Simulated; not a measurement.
# ZnP2K4, a composed functional: a self-consistent calculation at fixed positions

Program: an electronic-structure code (development build), plane waves with its own PAW datasets. The cell is strained, with displaced atoms. It was generated, and needn't be a real material.

## Input

Lengths are in Å, energies in eV and positions fractional. Keys for the starting density, mixing and convergence are left out.

```yaml
crystal:
  lattice:
    - [5.61607, -0.021847, 0.027391]
    - [-2.826955, 4.920848, -0.084976]
    - [0.054688, -3.39971, 8.55259]
  atoms:
    - { symbol: Zn, position: [0.003539, 0.992098, 0.000173] }
    - { symbol: P, position: [0.080059, 0.160095, 0.246274] }
    - { symbol: P, position: [0.906324, 0.82574, 0.74293] }
    - { symbol: K, position: [0.391053, 0.769686, 0.168284] }
    - { symbol: K, position: [0.613396, 0.231163, 0.834794] }
    - { symbol: K, position: [0.199554, 0.415132, 0.620566] }
    - { symbol: K, position: [0.787072, 0.573467, 0.372034] }
kpoints:
  mp_grid: { grid: [4, 4, 2], shift: [0.0, 0.0, 0.0] }
magnetization:
  spin_polarized: false
scf:
  occupations: { method: fermi_dirac }
  lower_state_search: "off"
hamiltonian:
  pseudopotentials: { kind: paw }
  xc:
    exchange: { pbe: { weight: 1.0, kappa: 0.864, mu: 0.1333 } }
    correlation: lyp
basis:
  ecutwfc: 420
```

## Result

- Free energy: -10832.9281 eV per cell, -1547.5612 eV per atom (its zero depends on the PAW datasets)
- Energy extrapolated to zero smearing: -10832.9268 eV per cell
- Valence electrons: 58
- k-points at the start of the run: 20
- Spin: not polarised

Electrons near each atom are the smooth valence density's integral over a sphere (radii in Å: Zn 1.40, P 1.39, K 1.40). The spheres may overlap, only waves up to 11 Å⁻¹ are summed, and the values aren't ionic charges.

| Atom | Electrons |
|---|---|
| Zn 1 | 11.63 |
| P 2 | 4.56 |
| P 3 | 4.45 |
| K 4 | 7.84 |
| K 5 | 7.84 |
| K 6 | 7.84 |
| K 7 | 7.84 |

Long-wave Fourier components of the smooth valence density, as its integral over the cell times exp(-iG·r), in electrons:

| h k l | d, Å | Re | Im |
|---|---|---|---|
| 0 0 1 | 8.502 | 7.84 | -0.34 |
| 0 1 -1 | 4.846 | 9.65 | 0.56 |
| 1 -1 0 | 4.783 | 9.67 | -0.62 |
| 1 0 0 | 4.768 | 9.74 | 0.34 |
| 1 -1 1 | 4.602 | 5.12 | -1.02 |
| 1 0 -1 | 4.550 | 4.31 | -0.40 |
| 0 1 0 | 4.536 | 3.38 | 0.22 |
| 0 0 2 | 4.251 | -3.27 | -0.36 |
| 0 1 -2 | 3.946 | 0.87 | 0.32 |
| 1 0 1 | 3.853 | 0.83 | 0.20 |
| 1 -1 -1 | 3.838 | 1.38 | -0.64 |
| 1 -1 2 | 3.571 | 27.0 | -0.72 |
| 1 0 -2 | 3.529 | 26.7 | -0.05 |
| 0 1 1 | 3.486 | 26.2 | 0.61 |

This state isn't known to be the ground state.
